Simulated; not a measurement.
# Br2Li2O4H8, r2SCAN: a self-consistent calculation at fixed positions

Program: an electronic-structure code (development build), plane waves with its own PAW datasets. The cell is strained, with displaced atoms. It was generated, and needn't be a real material.

## Input

Lengths are in Å, energies in eV and positions fractional. Keys for the starting density, mixing and convergence are left out.

```yaml
crystal:
  lattice:
    - [5.2397, -0.010099, -0.004906]
    - [2.604729, 5.725973, -0.002038]
    - [0.866084, 2.670638, 5.660753]
  atoms:
    - { symbol: Br, position: [0.265039, 0.129201, 0.230517] }
    - { symbol: Br, position: [0.745559, 0.899267, 0.738704] }
    - { symbol: Li, position: [0.300784, 0.380998, 0.477159] }
    - { symbol: Li, position: [0.716062, 0.592336, 0.523596] }
    - { symbol: O, position: [0.994496, 0.719751, 0.29496] }
    - { symbol: O, position: [0.015335, 0.291392, 0.707551] }
    - { symbol: O, position: [0.595759, 0.466311, 0.29157] }
    - { symbol: O, position: [0.372678, 0.533226, 0.706631] }
    - { symbol: H, position: [0.972272, 0.851876, 0.325166] }
    - { symbol: H, position: [0.030349, 0.143425, 0.692258] }
    - { symbol: H, position: [0.808688, 0.361207, 0.291044] }
    - { symbol: H, position: [0.199719, 0.616292, 0.699576] }
    - { symbol: H, position: [0.584148, 0.634025, 0.131175] }
    - { symbol: H, position: [0.399326, 0.375578, 0.877018] }
    - { symbol: H, position: [0.971692, 0.760641, 0.138706] }
    - { symbol: H, position: [0.036028, 0.208097, 0.88202] }
kpoints:
  mp_grid: { grid: [4, 4, 3], shift: [0.5, 0.0, 0.0] }
magnetization:
  spin_polarized: false
scf:
  occupations: { method: gaussian, width: 0.0313 }
  lower_state_search: "off"
hamiltonian:
  pseudopotentials: { kind: paw }
  xc: r2scan
basis:
  ecutwfc: 500
```

## Result

- Free energy: -8405.4720 eV per cell, -525.3420 eV per atom (its zero depends on the PAW datasets)
- Energy extrapolated to zero smearing: -8405.4720 eV per cell
- Valence electrons: 52
- k-points at the start of the run: 24
- Spin: not polarised

Electrons near each atom are the smooth valence density's integral over a sphere (radii in Å: Br 1.40, Li 1.40, O 0.95, H 0.66). The spheres may overlap, only waves up to 11 Å⁻¹ are summed, and the values aren't ionic charges.

| Atom | Electrons |
|---|---|
| Br 1 | 6.13 |
| Br 2 | 6.13 |
| Li 3 | 3.37 |
| Li 4 | 3.29 |
| O 5 | 6.17 |
| O 6 | 6.07 |
| O 7 | 5.89 |
| O 8 | 6.09 |
| H 9 | 1.26 |
| H 10 | 1.11 |
| H 11 | 0.89 |
| H 12 | 1.49 |
| H 13 | 0.80 |
| H 14 | 0.82 |
| H 15 | 1.19 |
| H 16 | 0.99 |

Long-wave Fourier components of the smooth valence density, as its integral over the cell times exp(-iG·r), in electrons:

| h k l | d, Å | Re | Im |
|---|---|---|---|
| 0 0 1 | 5.661 | -9.52 | 0.03 |
| 0 1 0 | 5.183 | -10.0 | -0.95 |
| 0 1 1 | 5.042 | 9.31 | -0.34 |
| 1 0 0 | 4.766 | 2.66 | -1.22 |
| 1 1 0 | 4.511 | -0.76 | 2.02 |
| 1 1 1 | 4.246 | -1.50 | -1.43 |
| 1 0 -1 | 3.753 | -0.35 | -1.43 |
| 1 0 1 | 3.548 | 0.39 | 0.33 |
| 0 1 -1 | 3.202 | 2.00 | -0.45 |
| 0 1 2 | 3.103 | 0.43 | -0.31 |
| 1 1 -1 | 3.083 | -0.92 | -0.40 |
| 1 2 1 | 3.072 | 0.42 | 0.39 |
| 1 -1 -1 | 2.998 | 18.3 | 0.77 |
| 1 -1 0 | 2.970 | 11.7 | 0.47 |

This state isn't known to be the ground state.
